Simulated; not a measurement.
# Li2AgPb, PBE: a self-consistent calculation at fixed positions

Program: an electronic-structure code (development build), plane waves with its own PAW datasets. The cell is a known structure type with other elements put in, then strained and with its atoms displaced. It was generated, and needn't be a real material.

## Input

Lengths are in Å, energies in eV and positions fractional. Keys for the starting density, mixing and convergence are left out.

```yaml
crystal:
  lattice:
    - [0.007755, 3.42673, 3.385636]
    - [3.440236, 0.005612, 3.38778]
    - [3.405319, 3.393956, 0.040529]
  atoms:
    - { symbol: Li, position: [0.476774, 0.520714, 0.481197] }
    - { symbol: Ag, position: [0.736244, 0.736231, 0.778353] }
    - { symbol: Li, position: [0.233166, 0.233177, 0.270756] }
    - { symbol: Pb, position: [0.970124, 0.048673, 0.995244] }
kpoints:
  mp_grid: { grid: [5, 5, 5], shift: [0.5, 0.0, 0.0] }
magnetization:
  spin_polarized: false
scf:
  occupations: { method: fermi_dirac }
  lower_state_search: "off"
hamiltonian:
  pseudopotentials: { kind: paw }
  xc: pbe
basis:
  ecutwfc: 420
```

## Result

- Free energy: -19907.2920 eV per cell, -4976.8230 eV per atom (its zero depends on the PAW datasets)
- Energy extrapolated to zero smearing: -19907.2749 eV per cell
- Valence electrons: 39
- k-points at the start of the run: 63
- Spin: not polarised

Electrons near each atom are the smooth valence density's integral over a sphere (radii in Å: Li 1.40, Ag 1.40, Pb 1.40). The spheres may overlap, only waves up to 11 Å⁻¹ are summed, and the values aren't ionic charges.

| Atom | Electrons |
|---|---|
| Li 1 | 2.57 |
| Ag 2 | 18.06 |
| Li 3 | 2.62 |
| Pb 4 | 12.11 |

Long-wave Fourier components of the smooth valence density, as the integral over the cell of the density times exp(-iG·r), in electrons:

| h k l | d, Å | Re | Im |
|---|---|---|---|
| 1 1 1 | 3.944 | 7.11 | -13.8 |
| 0 1 0 | 3.935 | 5.89 | 10.1 |
| 1 0 0 | 3.932 | 6.17 | 14.1 |
| 0 0 1 | 3.881 | 9.64 | 12.4 |
| 0 1 1 | 3.419 | -5.53 | -1.02 |
| 1 0 1 | 3.407 | -5.48 | 3.66 |
| 1 1 0 | 3.366 | -5.07 | -3.72 |
| 1 -1 0 | 2.423 | 18.7 | 3.14 |
| 1 2 1 | 2.414 | 18.9 | -1.02 |
| 2 1 1 | 2.408 | 19.1 | 2.16 |
| 1 1 2 | 2.404 | 19.0 | -1.89 |
| 1 0 -1 | 2.384 | 18.6 | 3.98 |
| 0 1 -1 | 2.381 | 18.3 | 0.84 |
| 0 2 1 | 2.067 | 2.08 | -9.44 |

This state isn't known to be the ground state.
